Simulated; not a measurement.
# Ag2Zr6, r2SCAN: a self-consistent calculation at fixed positions

Program: an electronic-structure code (development build), plane waves with its own PAW datasets. The cell is strained, with displaced atoms. It was generated, and needn't be a real material.

## Input

Lengths are in Å, energies in eV and positions fractional. Keys for the starting density, mixing and convergence are left out.

```yaml
crystal:
  lattice:
    - [4.70323, -0.115273, 0.068889]
    - [-0.115273, 4.605676, -0.038119]
    - [0.120277, -0.066553, 8.227357]
  atoms:
    - { symbol: Ag, position: [0.995839, 0.988261, 0.014251] }
    - { symbol: Ag, position: [0.008315, 0.980928, 0.50293] }
    - { symbol: Zr, position: [0.490925, 0.511566, 0.996531] }
    - { symbol: Zr, position: [0.490415, 0.482263, 0.493676] }
    - { symbol: Zr, position: [0.984881, 0.499158, 0.243214] }
    - { symbol: Zr, position: [0.01423, 0.498656, 0.749519] }
    - { symbol: Zr, position: [0.489735, 0.00105, 0.270101] }
    - { symbol: Zr, position: [0.473771, 0.995, 0.755092] }
kpoints:
  mp_grid: { grid: [4, 4, 3], shift: [0.5, 0.0, 0.0] }
magnetization:
  spin_polarized: false
scf:
  occupations: { method: cold, width: 0.0469 }
  lower_state_search: "off"
hamiltonian:
  pseudopotentials: { kind: paw }
  xc: r2scan
basis:
  ecutwfc: 500
```

## Result

- Free energy: -40377.0134 eV per cell, -5047.1267 eV per atom (its zero depends on the PAW datasets)
- Energy extrapolated to zero smearing: -40377.0132 eV per cell
- Valence electrons: 110
- k-points at the start of the run: 24
- Spin: not polarised

Electrons near each atom are the smooth valence density's integral over a sphere (radii in Å: Ag 1.40, Zr 1.40). The spheres may overlap, only waves up to 11 Å⁻¹ are summed, and the values aren't ionic charges.

| Atom | Electrons |
|---|---|
| Ag 1 | 18.18 |
| Ag 2 | 18.19 |
| Zr 3 | 10.05 |
| Zr 4 | 10.10 |
| Zr 5 | 9.98 |
| Zr 6 | 9.97 |
| Zr 7 | 10.01 |
| Zr 8 | 9.99 |

Long-wave Fourier components of the smooth valence density, as its integral over the cell times exp(-iG·r), in electrons:

| h k l | d, Å | Re | Im |
|---|---|---|---|
| 0 0 1 | 8.224 | -0.65 | -1.38 |
| 1 0 0 | 4.697 | 14.4 | -3.43 |
| 0 1 0 | 4.601 | 14.3 | 2.82 |
| 1 0 1 | 4.130 | 3.39 | 0.37 |
| 0 0 2 | 4.112 | 14.4 | -0.45 |
| 0 1 -1 | 4.042 | -0.82 | 1.67 |
| 1 0 -1 | 4.029 | -1.26 | 2.15 |
| 0 1 1 | 3.990 | -1.33 | -0.10 |
| 1 -1 0 | 3.371 | 14.0 | -3.75 |
| 1 1 0 | 3.209 | 14.0 | 1.52 |
| 1 -1 1 | 3.154 | -0.42 | 1.73 |
| 1 0 2 | 3.139 | 13.7 | -5.74 |
| 0 1 -2 | 3.090 | 13.4 | 3.29 |
| 1 -1 -1 | 3.085 | 1.24 | 3.75 |

This state isn't known to be the ground state.
